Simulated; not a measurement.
# Rh8B4, a composed functional: a self-consistent calculation at fixed positions

Program: an electronic-structure code (development build), plane waves with its own PAW datasets. The cell is strained, with displaced atoms. It was generated, and needn't be a real material.

## Input

Lengths are in Å, energies in eV and positions fractional. Keys for the starting density, mixing and convergence are left out.

```yaml
crystal:
  lattice:
    - [5.282879, -0.162064, -0.055944]
    - [-0.119006, 3.810814, -0.060911]
    - [-0.076794, -0.113863, 7.172585]
  atoms:
    - { symbol: Rh, position: [0.193726, 0.204608, 0.561345] }
    - { symbol: Rh, position: [0.312969, 0.743542, 0.039275] }
    - { symbol: Rh, position: [0.674029, 0.235464, 0.957762] }
    - { symbol: Rh, position: [0.860901, 0.761929, 0.424578] }
    - { symbol: Rh, position: [0.060912, 0.231664, 0.201266] }
    - { symbol: Rh, position: [0.487864, 0.723628, 0.713437] }
    - { symbol: Rh, position: [0.537735, 0.281011, 0.291347] }
    - { symbol: Rh, position: [0.971556, 0.71247, 0.819704] }
    - { symbol: B, position: [0.734874, 0.173052, 0.584987] }
    - { symbol: B, position: [0.762629, 0.784531, 0.099657] }
    - { symbol: B, position: [0.231735, 0.176304, 0.879971] }
    - { symbol: B, position: [0.28045, 0.753121, 0.376145] }
kpoints:
  mp_grid: { grid: [4, 5, 3], shift: [0.5, 0.0, 0.5] }
magnetization:
  spin_polarized: false
scf:
  occupations: { method: fermi_dirac }
  lower_state_search: "off"
hamiltonian:
  pseudopotentials: { kind: paw }
  xc: { exchange: { rpw86: 0.43, pbe: 0.57 }, correlation: pbe }
basis:
  ecutwfc: 420
```

## Result

- Free energy: -52000.4536 eV per cell, -4333.3711 eV per atom (its zero depends on the PAW datasets)
- Energy extrapolated to zero smearing: -52000.2887 eV per cell
- Valence electrons: 148
- k-points at the start of the run: 30
- Spin: not polarised

Electrons near each atom are the smooth valence density's integral over a sphere (radii in Å: Rh 1.40, B 1.15). The spheres may overlap, only waves up to 11 Å⁻¹ are summed, and the values aren't ionic charges.

| Atom | Electrons |
|---|---|
| Rh 1 | 16.47 |
| Rh 2 | 16.72 |
| Rh 3 | 16.60 |
| Rh 4 | 16.56 |
| Rh 5 | 16.47 |
| Rh 6 | 16.36 |
| Rh 7 | 16.42 |
| Rh 8 | 16.50 |
| B 9 | 2.62 |
| B 10 | 2.78 |
| B 11 | 2.81 |
| B 12 | 2.65 |

Long-wave Fourier components of the smooth valence density, as its integral over the cell times exp(-iG·r), in electrons:

| h k l | d, Å | Re | Im |
|---|---|---|---|
| 0 0 1 | 7.168 | 5.49 | -1.84 |
| 1 0 0 | 5.274 | 1.06 | -3.47 |
| 1 0 -1 | 4.295 | -6.97 | 3.42 |
| 1 0 1 | 4.203 | -5.83 | -1.83 |
| 0 1 0 | 3.804 | 1.29 | 0.69 |
| 0 0 2 | 3.584 | -0.64 | 5.10 |
| 0 1 -1 | 3.407 | 21.8 | 3.62 |
| 0 1 1 | 3.315 | -27.2 | 0.46 |
| 1 -1 0 | 3.181 | 5.08 | -6.12 |
| 1 1 0 | 2.998 | 2.70 | 2.04 |
| 1 0 -2 | 2.996 | 26.0 | -5.67 |
| 1 0 2 | 2.934 | -20.7 | 2.92 |
| 1 -1 1 | 2.922 | -33.5 | -0.67 |
| 1 -1 -1 | 2.893 | -27.9 | 6.87 |

This state isn't known to be the ground state.
